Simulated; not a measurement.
# Si4Ir4Nd2, PBE +U: a self-consistent calculation at fixed positions

Program: an electronic-structure code (development build), plane waves with its own PAW datasets. The cell matches entry 1539467 of the Crystallography Open Database, at 1.024 times its volume per atom.

## Input

Lengths are in Å, energies in eV and positions fractional. Keys for the starting density, mixing and convergence are left out.

```yaml
crystal:
  lattice:
    - [0.0, 4.11041937, 0.0]
    - [2.05520969, -2.05520969, 5.08863467]
    - [-4.11041937, 0.0, 10.17726934]
  atoms:
    - { symbol: Si, position: [0.1875, 0.375, 0.1875] }
    - { symbol: Si, position: [0.6875, 0.375, 0.6875] }
    - { symbol: Si, position: [0.3125, 0.625, 0.3125] }
    - { symbol: Si, position: [0.8125, 0.625, 0.8125] }
    - { symbol: Ir, position: [0.125, 0.25, 0.625], spin: 1.0 }
    - { symbol: Ir, position: [0.625, 0.25, 0.125], spin: 1.0 }
    - { symbol: Ir, position: [0.375, 0.75, 0.875], spin: 1.0 }
    - { symbol: Ir, position: [0.875, 0.75, 0.375], spin: 1.0 }
    - { symbol: Nd, position: [0.0, 0.0, 0.0], spin: 3.0 }
    - { symbol: Nd, position: [0.5, 0.0, 0.5], spin: 3.0 }
kpoints:
  mp_grid: { grid: [5, 5, 3], shift: [0.0, 0.5, 0.5] }
magnetization:
  spin_polarized: true
scf:
  occupations: { method: cold, width: 0.0126 }
hamiltonian:
  pseudopotentials: { kind: paw }
  xc: pbe
  hubbard:
    projectors: all-electron-ortho-atomic
    sites: [{ species: Nd, l: f, u_eff: 6.89 }]
basis:
  ecutwfc: 420
```

## Result

- Free energy: -64955.3101 eV per cell, -6495.5310 eV per atom (its zero depends on the PAW datasets)
- Energy extrapolated to zero smearing: -64955.3101 eV per cell
- Valence electrons: 112
- k-points at the start of the run: 24
- Spin: collinear
- Total spin moment of the cell: about 6.3 μB

Electrons near each atom are the smooth valence density's integral over a sphere (radii in Å: Si 1.40, Ir 1.40, Nd 1.40). The spheres may overlap, only waves up to 11 Å⁻¹ are summed, and the values aren't ionic charges. The spin moments are the program's own, from other spheres that don't overlap.

| Atom | Electrons | Spin moment, μB |
|---|---|---|
| Si 1 | 3.95 | 0.00 |
| Si 2 | 3.95 | 0.00 |
| Si 3 | 3.95 | 0.00 |
| Si 4 | 3.95 | 0.00 |
| Ir 5 | 16.23 | 0.01 |
| Ir 6 | 16.23 | 0.01 |
| Ir 7 | 16.23 | 0.01 |
| Ir 8 | 16.23 | 0.01 |
| Nd 9 | 11.48 | 3.04 |
| Nd 10 | 11.48 | 3.04 |

Long-wave Fourier components of the smooth valence density, as its integral over the cell times exp(-iG·r), in electrons:

| h k l | d, Å | Re | Im |
|---|---|---|---|
| 0 1 2 | 5.089 | -35.2 | 0.00 |
| 0 1 0 | 3.811 | 11.7 | 0.00 |
| 0 0 2 | 3.811 | 11.7 | 0.00 |
| 1 0 1 | 3.811 | 11.7 | 0.00 |
| 1 -1 -1 | 3.811 | 11.7 | 0.00 |
| 1 0 -1 | 2.906 | -22.4 | 0.00 |
| 1 -1 1 | 2.906 | -22.4 | 0.00 |
| 0 2 2 | 2.616 | 12.6 | 0.00 |
| 0 1 4 | 2.616 | 12.6 | 0.00 |
| 1 1 3 | 2.616 | 12.6 | 0.00 |
| 1 -2 -3 | 2.616 | 12.6 | 0.00 |
| 0 2 4 | 2.544 | 40.4 | 0.00 |
| 1 1 1 | 2.524 | 42.6 | 0.00 |
| 1 -2 -1 | 2.524 | 42.6 | 0.00 |

This state isn't known to be the ground state. An open f shell has many self-consistent states, and a run often ends in a higher one.
